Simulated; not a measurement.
# P2Ni2Y, r2SCAN: a self-consistent calculation at fixed positions

Program: an electronic-structure code (development build), plane waves with its own PAW datasets. The cell matches entry 1538586 of the Crystallography Open Database, at 0.978 times its volume per atom.

## Input

Lengths are in Å, energies in eV and positions fractional. Keys for the starting density, mixing and convergence are left out.

```yaml
crystal:
  lattice:
    - [0.0, 3.830908, 0.0]
    - [3.830908, 0.0, 0.0]
    - [1.915454, 1.915454, -4.632034]
  atoms:
    - { symbol: P, position: [0.375, 0.375, 0.25] }
    - { symbol: P, position: [0.625, 0.625, 0.75] }
    - { symbol: Ni, position: [0.75, 0.25, 0.5] }
    - { symbol: Ni, position: [0.25, 0.75, 0.5] }
    - { symbol: "Y", position: [0.0, 0.0, 0.0] }
kpoints:
  mp_grid: { grid: [5, 5, 4], shift: [0.5, 0.5, 0.5] }
magnetization:
  spin_polarized: false
scf:
  occupations: { method: fermi_dirac, width: 0.011 }
  lower_state_search: "off"
hamiltonian:
  pseudopotentials: { kind: paw }
  xc: r2scan
basis:
  ecutwfc: 500
```

## Result

- Free energy: -17074.0760 eV per cell, -3414.8152 eV per atom (its zero depends on the PAW datasets)
- Energy extrapolated to zero smearing: -17074.0757 eV per cell
- Valence electrons: 57
- k-points at the start of the run: 30
- Spin: not polarised

Electrons near each atom are the smooth valence density's integral over a sphere (radii in Å: P 1.39, Ni 1.38, Y 1.40). The spheres may overlap, only waves up to 11 Å⁻¹ are summed, and the values aren't ionic charges.

| Atom | Electrons |
|---|---|
| P 1 | 5.19 |
| P 2 | 5.19 |
| Ni 3 | 18.40 |
| Ni 4 | 18.40 |
| Y 5 | 9.03 |

Long-wave Fourier components of the smooth valence density, as its integral over the cell times exp(-iG·r), in electrons:

| h k l | d, Å | Re | Im |
|---|---|---|---|
| 0 0 1 | 4.632 | -24.0 | 0.00 |
| 0 1 0 | 3.540 | 2.85 | 0.00 |
| 0 1 1 | 3.540 | 2.85 | 0.00 |
| 1 0 0 | 3.540 | 2.85 | 0.00 |
| 1 0 1 | 3.540 | 2.85 | 0.00 |
| 1 1 1 | 2.709 | -18.6 | 0.00 |
| 1 -1 0 | 2.709 | -18.6 | 0.00 |
| 0 1 2 | 2.404 | 5.22 | 0.00 |
| 0 1 -1 | 2.404 | 5.22 | 0.00 |
| 1 0 2 | 2.404 | 5.22 | 0.00 |
| 1 0 -1 | 2.404 | 5.22 | 0.00 |
| 1 1 0 | 2.338 | 27.4 | 0.00 |
| 1 1 2 | 2.338 | 27.4 | 0.00 |
| 1 -1 1 | 2.338 | 27.4 | 0.00 |

This state isn't known to be the ground state.
